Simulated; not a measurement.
# Ba12O12, PBE +U: a self-consistent calculation at fixed positions

Program: an electronic-structure code (development build), plane waves with its own PAW datasets. The cell is a crystal's, with a point defect. It was generated, and needn't be a real material.

## Input

Lengths are in Å, energies in eV and positions fractional. Keys for the starting density, mixing and convergence are left out.

```yaml
crystal:
  lattice:
    - [0.0, 5.49520491, 5.49520491]
    - [5.49520491, 0.0, 5.49520491]
    - [8.24280737, 8.24280737, 0.0]
  atoms:
    - { symbol: Ba, position: [0.0, 0.0, 0.0] }
    - { symbol: Ba, position: [0.0, 0.0, 0.333333333] }
    - { symbol: Ba, position: [0.005727274, 0.005727274, 0.662848484] }
    - { symbol: Ba, position: [0.005727274, 0.494272726, 0.003818183] }
    - { symbol: Ba, position: [0.0, 0.5, 0.333333333] }
    - { symbol: Ba, position: [0.005727274, 0.494272726, 0.662848484] }
    - { symbol: Ba, position: [0.494272726, 0.005727274, 0.003818183] }
    - { symbol: Ba, position: [0.5, 0.0, 0.333333333] }
    - { symbol: Ba, position: [0.494272726, 0.005727274, 0.662848484] }
    - { symbol: Ba, position: [0.494272726, 0.494272726, 0.003818183] }
    - { symbol: Ba, position: [0.5, 0.5, 0.333333333] }
    - { symbol: Ba, position: [0.5, 0.5, 0.666666667] }
    - { symbol: O, position: [0.25, 0.25, 0.166666667] }
    - { symbol: O, position: [0.25, 0.25, 0.5] }
    - { symbol: O, position: [0.25, 0.25, 0.833333333] }
    - { symbol: O, position: [0.25, 0.75, 0.166666667] }
    - { symbol: O, position: [0.25, 0.75, 0.5] }
    - { symbol: O, position: [0.25, 0.75, 0.833333333] }
    - { symbol: O, position: [0.75, 0.25, 0.166666667] }
    - { symbol: O, position: [0.75, 0.25, 0.5] }
    - { symbol: O, position: [0.75, 0.25, 0.833333333] }
    - { symbol: O, position: [0.75, 0.75, 0.166666667] }
    - { symbol: O, position: [0.75, 0.75, 0.5] }
    - { symbol: O, position: [0.75, 0.75, 0.833333333], spin: 1.0 }
kpoints:
  mp_grid: { grid: [3, 3, 2], shift: [0.5, 0.5, 0.0] }
magnetization:
  spin_polarized: true
scf:
  occupations: { method: fermi_dirac }
hamiltonian:
  pseudopotentials: { kind: paw }
  xc: pbe
  hubbard:
    projectors: all-electron-ortho-atomic
    sites: [{ species: O, l: p, u_eff: 5.6 }]
basis:
  ecutwfc: 420
total_charge: 1
```

## Result

- Free energy: -78226.6854 eV per cell, -3259.4452 eV per atom (its zero depends on the PAW datasets)
- Energy extrapolated to zero smearing: -78226.6849 eV per cell
- Valence electrons: 191
- k-points at the start of the run: 8
- Spin: collinear
- Total spin moment of the cell: about 1.0 μB

Electrons near each atom are the smooth valence density's integral over a sphere (radii in Å: Ba 1.40, O 0.95). The spheres may overlap, only waves up to 11 Å⁻¹ are summed, and the values aren't ionic charges. The spin moments are the program's own, from other spheres that don't overlap.

| Atom | Electrons | Spin moment, μB |
|---|---|---|
| Ba 1 | 7.40 | 0.00 |
| Ba 2 | 7.40 | 0.00 |
| Ba 3 | 7.40 | 0.01 |
| Ba 4 | 7.40 | 0.01 |
| Ba 5 | 7.40 | 0.00 |
| Ba 6 | 7.40 | 0.01 |
| Ba 7 | 7.40 | 0.01 |
| Ba 8 | 7.40 | 0.00 |
| Ba 9 | 7.40 | 0.01 |
| Ba 10 | 7.40 | 0.01 |
| Ba 11 | 7.40 | 0.00 |
| Ba 12 | 7.40 | 0.00 |
| O 13 | 5.68 | 0.02 |
| O 14 | 5.68 | 0.02 |
| O 15 | 5.67 | 0.00 |
| O 16 | 5.67 | 0.00 |
| O 17 | 5.67 | 0.00 |
| O 18 | 5.67 | 0.00 |
| O 19 | 5.67 | 0.00 |
| O 20 | 5.67 | 0.00 |
| O 21 | 5.67 | 0.00 |
| O 22 | 5.67 | 0.00 |
| O 23 | 5.67 | 0.00 |
| O 24 | 5.45 | 0.90 |

Long-wave Fourier components of the smooth valence density, as its integral over the cell times exp(-iG·r), in electrons:

| h k l | d, Å | Re | Im |
|---|---|---|---|
| 0 0 1 | 9.518 | -0.66 | -1.14 |
| 1 1 1 | 6.730 | 0.78 | 1.35 |
| 0 1 1 | 6.345 | 0.86 | -0.49 |
| 1 0 1 | 6.345 | 0.86 | -0.49 |
| 1 0 0 | 6.345 | 0.00 | -1.88 |
| 0 1 0 | 6.345 | 0.00 | -1.88 |
| 1 1 2 | 5.495 | -0.85 | 1.47 |
| 1 1 0 | 5.495 | 0.42 | 0.00 |
| 0 0 2 | 4.759 | 0.86 | -1.49 |
| 0 1 2 | 4.617 | 0.02 | 0.01 |
| 1 0 2 | 4.617 | 0.02 | 0.01 |
| 1 0 -1 | 4.617 | -0.91 | -0.52 |
| 0 1 -1 | 4.617 | -0.91 | -0.52 |
| 1 1 3 | 3.886 | -0.20 | 0.00 |

This state isn't known to be the ground state.
